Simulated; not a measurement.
# SrAs4Cr6, PBE: a self-consistent calculation at fixed positions

Program: an electronic-structure code (development build), plane waves with its own PAW datasets. The cell is a known structure type with other elements put in, then strained and with its atoms displaced. It was generated, and needn't be a real material.

## Input

Lengths are in Å, energies in eV and positions fractional. Keys for the starting density, mixing and convergence are left out.

```yaml
crystal:
  lattice:
    - [7.431298, -0.107999, -0.055004]
    - [-3.809179, 6.283413, 0.216971]
    - [-0.029149, 0.115941, 3.825983]
  atoms:
    - { symbol: Sr, position: [0.991538, 0.003859, 0.011991] }
    - { symbol: As, position: [0.807703, 0.190697, 0.500635] }
    - { symbol: As, position: [0.394737, 0.197395, 0.491677] }
    - { symbol: As, position: [0.820762, 0.629527, 0.480574] }
    - { symbol: Cr, position: [0.529935, 0.457566, 0.017125] }
    - { symbol: Cr, position: [0.909541, 0.458955, 0.966206] }
    - { symbol: Cr, position: [0.533078, 0.081144, 0.042191] }
    - { symbol: As, position: [0.326796, 0.668502, 0.000147] }
    - { symbol: Cr, position: [0.202381, 0.792634, 0.502813] }
    - { symbol: Cr, position: [0.588599, 0.786876, 0.528672] }
    - { symbol: Cr, position: [0.199188, 0.397177, 0.53162] }
kpoints:
  mp_grid: { grid: [3, 3, 5], shift: [0.5, 0.5, 0.5] }
magnetization:
  spin_polarized: false
scf:
  occupations: { method: fermi_dirac }
  lower_state_search: "off"
hamiltonian:
  pseudopotentials: { kind: paw }
  xc: pbe
basis:
  ecutwfc: 420
```

## Result

- Free energy: -43234.3819 eV per cell, -3930.3984 eV per atom (its zero depends on the PAW datasets)
- Energy extrapolated to zero smearing: -43234.0312 eV per cell
- Valence electrons: 154
- k-points at the start of the run: 23
- Spin: not polarised

Electrons near each atom are the smooth valence density's integral over a sphere (radii in Å: Sr 1.40, As 1.40, Cr 1.40). The spheres may overlap, only waves up to 11 Å⁻¹ are summed, and the values aren't ionic charges.

| Atom | Electrons |
|---|---|
| Sr 1 | 8.24 |
| As 2 | 14.40 |
| As 3 | 14.43 |
| As 4 | 14.39 |
| Cr 5 | 13.42 |
| Cr 6 | 13.43 |
| Cr 7 | 13.46 |
| As 8 | 14.50 |
| Cr 9 | 13.48 |
| Cr 10 | 13.42 |
| Cr 11 | 13.41 |

Long-wave Fourier components of the smooth valence density, as its integral over the cell times exp(-iG·r), in electrons:

| h k l | d, Å | Re | Im |
|---|---|---|---|
| 1 -1 0 | 6.460 | -15.3 | -0.41 |
| 1 0 0 | 6.298 | -15.4 | -0.61 |
| 0 1 0 | 6.219 | -15.7 | 0.17 |
| 0 0 1 | 3.820 | -17.3 | 0.12 |
| 2 -1 0 | 3.714 | -1.57 | 1.23 |
| 1 -2 0 | 3.666 | -2.94 | 0.56 |
| 1 1 0 | 3.577 | -2.06 | 2.21 |
| 1 -1 -1 | 3.353 | -1.60 | -0.83 |
| 0 1 1 | 3.346 | -9.19 | -5.83 |
| 1 0 1 | 3.294 | -6.88 | 4.69 |
| 1 0 -1 | 3.239 | -9.81 | -3.47 |
| 2 -2 0 | 3.230 | -3.71 | -8.45 |
| 1 -1 1 | 3.228 | -13.2 | -1.80 |
| 0 1 -1 | 3.171 | -6.43 | 2.41 |

This state isn't known to be the ground state.
